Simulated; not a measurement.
# Sc2Si4N, PBE: a self-consistent calculation at fixed positions

Program: an electronic-structure code (development build), plane waves with its own PAW datasets. The cell is a crystal's, with a point defect. It was generated, and needn't be a real material.

## Input

Lengths are in Å, energies in eV and positions fractional. Keys for the starting density, mixing and convergence are left out.

```yaml
crystal:
  lattice:
    - [5.561487, 3.198103, 0.061125]
    - [-1.881917, 3.246753, 0.036484]
    - [0.013028, 0.052067, 4.024549]
  atoms:
    - { symbol: Sc, position: [0.014909, 0.969966, 0.002996] }
    - { symbol: Sc, position: [0.497296, 0.507191, 0.993062] }
    - { symbol: Si, position: [0.165617, 0.466206, 0.506515] }
    - { symbol: Si, position: [0.675815, 0.021872, 0.520796] }
    - { symbol: Si, position: [0.338394, 0.004157, 0.493519] }
    - { symbol: Si, position: [0.824231, 0.507787, 0.482921] }
    - { symbol: "N", position: [0.68007, 0.067559, 0.924633] }
kpoints:
  mp_grid: { grid: [3, 5, 5], shift: [0.0, 0.0, 0.0] }
magnetization:
  spin_polarized: false
scf:
  occupations: { method: fermi_dirac }
  lower_state_search: "off"
hamiltonian:
  pseudopotentials: { kind: paw }
  xc: pbe
total_charge: 2
basis:
  ecutwfc: 420
```

## Result

- Free energy: -7222.9102 eV per cell, -1031.8443 eV per atom (its zero depends on the PAW datasets)
- Energy extrapolated to zero smearing: -7222.8630 eV per cell
- Valence electrons: 41
- k-points at the start of the run: 38
- Spin: not polarised

Electrons near each atom are the smooth valence density's integral over a sphere (radii in Å: Sc 1.40, Si 1.40, N 1.02). The spheres may overlap, only waves up to 11 Å⁻¹ are summed, and the values aren't ionic charges.

| Atom | Electrons |
|---|---|
| Sc 1 | 9.44 |
| Sc 2 | 9.58 |
| Si 3 | 3.79 |
| Si 4 | 4.89 |
| Si 5 | 3.85 |
| Si 6 | 3.86 |
| N 7 | 5.03 |

Long-wave Fourier components of the smooth valence density, as its integral over the cell times exp(-iG·r), in electrons:

| h k l | d, Å | Re | Im |
|---|---|---|---|
| 1 0 0 | 6.415 | -2.06 | 3.35 |
| 0 0 1 | 4.023 | 11.3 | 2.07 |
| 0 1 0 | 3.752 | 3.55 | -0.54 |
| 1 0 1 | 3.438 | -3.03 | 0.89 |
| 1 0 -1 | 3.380 | 0.16 | 3.45 |
| 1 -1 0 | 3.244 | 7.89 | 0.86 |
| 1 1 0 | 3.234 | 10.5 | 4.07 |
| 2 0 0 | 3.207 | 8.03 | -3.75 |
| 0 1 1 | 2.771 | 3.15 | 1.61 |
| 0 1 -1 | 2.718 | 1.83 | -0.66 |
| 1 1 1 | 2.553 | 10.5 | 3.17 |
| 1 -1 -1 | 2.534 | 10.7 | 1.47 |
| 2 0 1 | 2.531 | 11.5 | -3.60 |
| 1 -1 1 | 2.517 | 8.36 | -0.34 |

This state isn't known to be the ground state.
